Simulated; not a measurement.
# Th2Mg4, r2SCAN: a self-consistent calculation at fixed positions

Program: an electronic-structure code (development build), plane waves with its own PAW datasets. The cell is disordered. It was generated, and needn't be a real material.

## Input

Lengths are in Å, energies in eV and positions fractional. Keys for the starting density, mixing and convergence are left out.

```yaml
crystal:
  lattice:
    - [5.631643, -0.062015, -0.729692]
    - [-0.604618, 5.790161, 0.505622]
    - [-0.680223, 0.395004, 5.466075]
  atoms:
    - { symbol: Th, position: [0.402849, 0.564696, 0.295748] }
    - { symbol: Th, position: [0.028481, 0.73726, 0.676369] }
    - { symbol: Mg, position: [0.921662, 0.251564, 0.388255] }
    - { symbol: Mg, position: [0.617368, 0.388758, 0.882922] }
    - { symbol: Mg, position: [0.764227, 0.935295, 0.037817] }
    - { symbol: Mg, position: [0.499746, 0.037684, 0.535925] }
kpoints:
  mp_grid: { grid: [4, 3, 4], shift: [0.5, 0.0, 0.0] }
magnetization:
  spin_polarized: false
scf:
  occupations: { method: fermi_dirac, width: 0.1059 }
  lower_state_search: "off"
hamiltonian:
  pseudopotentials: { kind: paw }
  xc: r2scan
basis:
  ecutwfc: 500
```

## Result

- Free energy: -34191.4500 eV per cell, -5698.5750 eV per atom (its zero depends on the PAW datasets)
- Energy extrapolated to zero smearing: -34191.3538 eV per cell
- Valence electrons: 64
- k-points at the start of the run: 24
- Spin: not polarised

Electrons near each atom are the smooth valence density's integral over a sphere (radii in Å: Th 1.40, Mg 1.40). The spheres may overlap, only waves up to 11 Å⁻¹ are summed, and the values aren't ionic charges.

| Atom | Electrons |
|---|---|
| Th 1 | 8.53 |
| Th 2 | 8.48 |
| Mg 3 | 8.98 |
| Mg 4 | 8.96 |
| Mg 5 | 8.95 |
| Mg 6 | 9.01 |

Long-wave Fourier components of the smooth valence density, as its integral over the cell times exp(-iG·r), in electrons:

| h k l | d, Å | Re | Im |
|---|---|---|---|
| 0 1 0 | 5.738 | 1.38 | -1.30 |
| 1 0 0 | 5.478 | -5.41 | 12.6 |
| 0 0 1 | 5.291 | -6.15 | -0.40 |
| 1 0 -1 | 4.349 | -0.81 | 10.4 |
| 0 1 1 | 4.203 | -6.85 | 4.71 |
| 1 -1 0 | 4.145 | -5.06 | 3.55 |
| 1 -1 -1 | 3.826 | -6.51 | 2.07 |
| 1 1 0 | 3.802 | 7.36 | 8.61 |
| 0 1 -1 | 3.638 | 0.04 | 3.63 |
| 1 0 1 | 3.426 | -3.31 | 7.40 |
| 1 1 -1 | 3.191 | 11.7 | 9.54 |
| 1 1 1 | 2.994 | 0.85 | 6.06 |
| 1 -1 1 | 2.892 | 28.9 | -3.54 |
| 0 2 0 | 2.869 | 4.14 | 5.79 |

This state isn't known to be the ground state.
